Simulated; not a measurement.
# F4InP, a composed functional: a self-consistent calculation at fixed positions

Program: an electronic-structure code (development build), plane waves with its own PAW datasets. The cell is a known structure type with other elements put in, at an estimated volume. It was generated, and needn't be a real material.

## Input

Lengths are in Å, energies in eV and positions fractional. Keys for the starting density, mixing and convergence are left out.

```yaml
crystal:
  lattice:
    - [0.0, 4.913538, 0.0]
    - [4.913538, 0.0, 0.0]
    - [2.456769, 2.456769, -3.95757]
  atoms:
    - { symbol: F, position: [0.3691, 0.4359, 0.7396] }
    - { symbol: F, position: [0.5641, 0.1087, 0.2604] }
    - { symbol: F, position: [0.8913, 0.8245, 0.7396] }
    - { symbol: F, position: [0.1755, 0.6309, 0.2604] }
    - { symbol: In, position: [0.0, 0.0, 0.0] }
    - { symbol: P, position: [0.25, 0.75, 0.5] }
kpoints:
  mp_grid: { grid: [3, 3, 3], shift: [0, 0, 0] }
magnetization:
  spin_polarized: false
scf:
  occupations: { method: fermi_dirac }
hamiltonian:
  pseudopotentials: { kind: paw }
  xc:
    exchange: pbe
    correlation: pbe
    exx: [{ coeff: 0.32, omega: 1.182 }, { coeff: 0.125 }]
basis:
  ecutwfc: 420
```

## Result

The hybrid ran on the mesh above. Its free energy and density were then corrected to a 4×4×5 mesh, by adding the change that a PBE run showed between the two meshes.

- Free energy: -9585.1763 eV per cell, -1597.5294 eV per atom (its zero depends on the PAW datasets)
- Valence electrons: 46
- k-points at the start of the run: 6
- Spin: not polarised

Electrons near each atom are the smooth valence density's integral over a sphere (radii in Å: F 0.96, In 1.40, P 1.39). The spheres may overlap, only waves up to 11 Å⁻¹ are summed, and the values aren't ionic charges.

| Atom | Electrons |
|---|---|
| F 1 | 6.78 |
| F 2 | 6.78 |
| F 3 | 6.78 |
| F 4 | 6.78 |
| In 5 | 11.58 |
| P 6 | 5.81 |

Long-wave Fourier components of the smooth valence density, as its integral over the cell times exp(-iG·r), in electrons:

| h k l | d, Å | Re | Im |
|---|---|---|---|
| 0 1 0 | 4.175 | 7.11 | 6.28 |
| 0 1 1 | 4.175 | 7.11 | -6.28 |
| 1 0 0 | 4.175 | 7.11 | -6.28 |
| 1 0 1 | 4.175 | 7.11 | 6.28 |
| 0 0 1 | 3.958 | 5.18 | 0.00 |
| 1 1 1 | 3.474 | 5.94 | 0.00 |
| 1 -1 0 | 3.474 | 5.94 | 0.00 |
| 1 1 0 | 2.611 | 7.82 | 18.8 |
| 1 1 2 | 2.611 | 7.82 | -18.8 |
| 1 -1 1 | 2.611 | 7.82 | 18.8 |
| 1 -1 -1 | 2.611 | 7.82 | -18.8 |
| 0 2 1 | 2.457 | -9.70 | 0.00 |
| 2 0 1 | 2.457 | -9.70 | 0.00 |
| 0 1 2 | 2.325 | 7.79 | -1.73 |

This state isn't known to be the ground state.
